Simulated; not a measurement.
# Ti8, PBE: a self-consistent calculation at fixed positions

Program: an electronic-structure code (development build), plane waves with its own PAW datasets. The cell is strained, with displaced atoms. It was generated, and needn't be a real material.

## Input

Lengths are in Å, energies in eV and positions fractional. Keys for the starting density, mixing and convergence are left out.

```yaml
crystal:
  lattice:
    - [0.062746, 3.912755, 4.061461]
    - [4.054814, 3.951224, 0.024276]
    - [-2.008219, 3.919898, -2.069247]
  atoms:
    - { symbol: Ti, position: [0.008373, 0.978878, 0.012607] }
    - { symbol: Ti, position: [0.50044, 0.0126, 0.010445] }
    - { symbol: Ti, position: [0.533124, 0.465672, 0.980595] }
    - { symbol: Ti, position: [0.736907, 0.774891, 0.481931] }
    - { symbol: Ti, position: [3.3e-05, 0.496602, 0.988762] }
    - { symbol: Ti, position: [0.264703, 0.721994, 0.53072] }
    - { symbol: Ti, position: [0.219382, 0.275405, 0.490375] }
    - { symbol: Ti, position: [0.741759, 0.261875, 0.485812] }
kpoints:
  mp_grid: { grid: [4, 4, 4], shift: [0.5, 0.5, 0.5] }
magnetization:
  spin_polarized: false
scf:
  occupations: { method: cold, width: 0.0112 }
  lower_state_search: "off"
hamiltonian:
  pseudopotentials: { kind: paw }
  xc: pbe
basis:
  ecutwfc: 420
```

## Result

- Free energy: -19996.2533 eV per cell, -2499.5317 eV per atom (its zero depends on the PAW datasets)
- Energy extrapolated to zero smearing: -19996.2532 eV per cell
- Valence electrons: 96
- k-points at the start of the run: 32
- Spin: not polarised

Electrons near each atom are the smooth valence density's integral over a sphere (radii in Å: Ti 1.40). The spheres may overlap, only waves up to 11 Å⁻¹ are summed, and the values aren't ionic charges.

| Atom | Electrons |
|---|---|
| Ti 1 | 11.08 |
| Ti 2 | 11.09 |
| Ti 3 | 11.16 |
| Ti 4 | 11.12 |
| Ti 5 | 11.14 |
| Ti 6 | 11.11 |
| Ti 7 | 11.09 |
| Ti 8 | 11.13 |

Long-wave Fourier components of the smooth valence density, as its integral over the cell times exp(-iG·r), in electrons:

| h k l | d, Å | Re | Im |
|---|---|---|---|
| 1 0 0 | 4.852 | -0.14 | 1.72 |
| 0 1 0 | 4.848 | -2.39 | -1.92 |
| 1 1 0 | 4.666 | 0.01 | 2.43 |
| 0 0 1 | 4.647 | 0.15 | -0.23 |
| 1 1 1 | 3.926 | 0.10 | 3.25 |
| 0 1 1 | 3.679 | 0.63 | -4.44 |
| 1 0 1 | 3.618 | 3.05 | 0.43 |
| 1 0 -1 | 3.144 | -1.91 | 1.60 |
| 0 1 -1 | 3.103 | 3.51 | 1.63 |
| 1 1 -1 | 2.892 | 0.06 | -1.88 |
| 1 -1 0 | 2.838 | -1.05 | 0.49 |
| 2 1 0 | 2.729 | -1.61 | 0.67 |
| 1 2 0 | 2.727 | -3.01 | 1.20 |
| 1 2 1 | 2.688 | 1.27 | 0.88 |

This state isn't known to be the ground state.
